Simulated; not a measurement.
# Al4O8H4, a composed functional: a self-consistent calculation at fixed positions

Program: an electronic-structure code (development build), plane waves with its own PAW datasets. The cell matches entry 9005759 of the Crystallography Open Database, at 1.022 times its volume per atom.

## Input

Lengths are in Å, energies in eV and positions fractional. Keys for the starting density, mixing and convergence are left out.

```yaml
crystal:
  lattice:
    - [4.433267, 0.0, 0.0]
    - [0.0, 9.495051, 0.0]
    - [0.0, 0.0, 2.866256]
  atoms:
    - { symbol: Al, position: [0.04472, 0.8555, 0.75] }
    - { symbol: Al, position: [0.95528, 0.1445, 0.25] }
    - { symbol: Al, position: [0.54472, 0.6445, 0.25] }
    - { symbol: Al, position: [0.45528, 0.3555, 0.75] }
    - { symbol: O, position: [0.71234, 0.19892, 0.75] }
    - { symbol: O, position: [0.28766, 0.80108, 0.25] }
    - { symbol: O, position: [0.21234, 0.30108, 0.25] }
    - { symbol: O, position: [0.78766, 0.69892, 0.75] }
    - { symbol: O, position: [0.19714, 0.05338, 0.75] }
    - { symbol: O, position: [0.80286, 0.94662, 0.25] }
    - { symbol: O, position: [0.69714, 0.44662, 0.25] }
    - { symbol: O, position: [0.30286, 0.55338, 0.75] }
    - { symbol: H, position: [0.4095, 0.0876, 0.75] }
    - { symbol: H, position: [0.5905, 0.9124, 0.25] }
    - { symbol: H, position: [0.9095, 0.4124, 0.25] }
    - { symbol: H, position: [0.0905, 0.5876, 0.75] }
kpoints:
  mp_grid: { grid: [4, 2, 6], shift: [0.0, 0.0, 0.5] }
magnetization:
  spin_polarized: false
scf:
  occupations: { method: gaussian, width: 0.0678 }
  lower_state_search: "off"
hamiltonian:
  pseudopotentials: { kind: paw }
  xc: { exchange: pbe, correlation: pbe }
basis:
  ecutwfc: 420
```

## Result

- Free energy: -6769.5776 eV per cell, -423.0986 eV per atom (its zero depends on the PAW datasets)
- Energy extrapolated to zero smearing: -6769.5776 eV per cell
- Valence electrons: 64
- k-points at the start of the run: 18
- Spin: not polarised

Electrons near each atom are the smooth valence density's integral over a sphere (radii in Å: Al 1.40, O 0.95, H 0.66). The spheres may overlap, only waves up to 11 Å⁻¹ are summed, and the values aren't ionic charges.

| Atom | Electrons |
|---|---|
| Al 1 | 3.68 |
| Al 2 | 3.68 |
| Al 3 | 3.68 |
| Al 4 | 3.68 |
| O 5 | 5.87 |
| O 6 | 5.87 |
| O 7 | 5.87 |
| O 8 | 5.87 |
| O 9 | 5.97 |
| O 10 | 5.97 |
| O 11 | 5.97 |
| O 12 | 5.97 |
| H 13 | 0.99 |
| H 14 | 0.99 |
| H 15 | 0.99 |
| H 16 | 0.99 |

Long-wave Fourier components of the smooth valence density, as its integral over the cell times exp(-iG·r), in electrons:

| h k l | d, Å | Re | Im |
|---|---|---|---|
| 0 2 0 | 4.747 | -0.70 | 0.00 |
| 1 1 0 | 4.017 | 5.46 | 0.00 |
| 1 -1 0 | 4.017 | 5.46 | 0.00 |
| 1 2 0 | 3.240 | -0.39 | 0.00 |
| 1 -2 0 | 3.240 | 0.39 | 0.00 |
| 1 3 0 | 2.576 | 5.36 | 0.00 |
| 1 -3 0 | 2.576 | 5.36 | 0.00 |
| 0 2 1 | 2.454 | 20.0 | 0.00 |
| 0 2 -1 | 2.454 | -20.0 | 0.00 |
| 1 0 1 | 2.407 | 0.46 | 0.00 |
| 1 0 -1 | 2.407 | -0.46 | 0.00 |
| 0 4 0 | 2.374 | 6.42 | 0.00 |
| 1 1 1 | 2.333 | -2.55 | 0.00 |
| 1 1 -1 | 2.333 | 2.55 | 0.00 |

This state isn't known to be the ground state.
